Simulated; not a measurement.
# Ge4Yb4Pd4, a composed functional: a self-consistent calculation at fixed positions

Program: an electronic-structure code (development build), plane waves with its own PAW datasets. The cell is a known structure type with other elements put in, at an estimated volume. It was generated, and needn't be a real material.

## Input

Lengths are in Å, energies in eV and positions fractional. Keys for the starting density, mixing and convergence are left out.

```yaml
crystal:
  lattice:
    - [6.817029, 0.0, 0.0]
    - [0.0, 4.231626, 0.0]
    - [0.0, 0.0, 7.589462]
  atoms:
    - { symbol: Ge, position: [0.2055, 0.25, 0.1152] }
    - { symbol: Ge, position: [0.2945, 0.75, 0.6152] }
    - { symbol: Ge, position: [0.7055, 0.25, 0.3848] }
    - { symbol: Ge, position: [0.7945, 0.75, 0.8848] }
    - { symbol: Yb, position: [0.99205, 0.25, 0.68639] }
    - { symbol: Yb, position: [0.50795, 0.75, 0.18639] }
    - { symbol: Yb, position: [0.49205, 0.25, 0.81361] }
    - { symbol: Yb, position: [0.00795, 0.75, 0.31361] }
    - { symbol: Pd, position: [0.34184, 0.25, 0.43741] }
    - { symbol: Pd, position: [0.15816, 0.75, 0.93741] }
    - { symbol: Pd, position: [0.84184, 0.25, 0.06259] }
    - { symbol: Pd, position: [0.65816, 0.75, 0.56259] }
kpoints:
  mp_grid: { grid: [3, 4, 3], shift: [0.5, 0.5, 0.5] }
magnetization:
  spin_polarized: false
scf:
  occupations: { method: fermi_dirac, width: 0.0288 }
  lower_state_search: "off"
hamiltonian:
  pseudopotentials: { kind: paw }
  xc: { exchange: rpw86, correlation: pbe }
basis:
  ecutwfc: 420
```

## Result

- Free energy: -100841.7280 eV per cell, -8403.4773 eV per atom (its zero depends on the PAW datasets)
- Energy extrapolated to zero smearing: -100841.7144 eV per cell
- Valence electrons: 224
- k-points at the start of the run: 8
- Spin: not polarised

Electrons near each atom are the smooth valence density's integral over a sphere (radii in Å: Ge 1.40, Yb 1.40, Pd 1.40). The spheres may overlap, only waves up to 11 Å⁻¹ are summed, and the values aren't ionic charges.

| Atom | Electrons |
|---|---|
| Ge 1 | 13.23 |
| Ge 2 | 13.23 |
| Ge 3 | 13.23 |
| Ge 4 | 13.23 |
| Yb 5 | 22.13 |
| Yb 6 | 22.13 |
| Yb 7 | 22.13 |
| Yb 8 | 22.13 |
| Pd 9 | 17.54 |
| Pd 10 | 17.54 |
| Pd 11 | 17.54 |
| Pd 12 | 17.54 |

Long-wave Fourier components of the smooth valence density, as the integral over the cell of the density times exp(-iG·r), in electrons:

| h k l | d, Å | Re | Im |
|---|---|---|---|
| 1 0 1 | 5.072 | 8.93 | 0.00 |
| 1 0 -1 | 5.072 | 8.93 | 0.00 |
| 0 0 2 | 3.795 | -7.93 | 0.00 |
| 0 1 1 | 3.696 | 18.3 | 0.00 |
| 0 1 -1 | 3.696 | -18.3 | 0.00 |
| 2 0 0 | 3.409 | 14.1 | 0.00 |
| 1 0 2 | 3.316 | -6.89 | 0.00 |
| 1 0 -2 | 3.316 | 6.89 | 0.00 |
| 1 1 1 | 3.249 | 7.83 | 0.00 |
| 1 1 -1 | 3.249 | 7.83 | 0.00 |
| 1 -1 1 | 3.249 | -7.83 | 0.00 |
| 1 -1 -1 | 3.249 | -7.83 | 0.00 |
| 2 0 1 | 3.109 | -3.32 | 0.00 |
| 2 0 -1 | 3.109 | 3.32 | 0.00 |

This state isn't known to be the ground state.
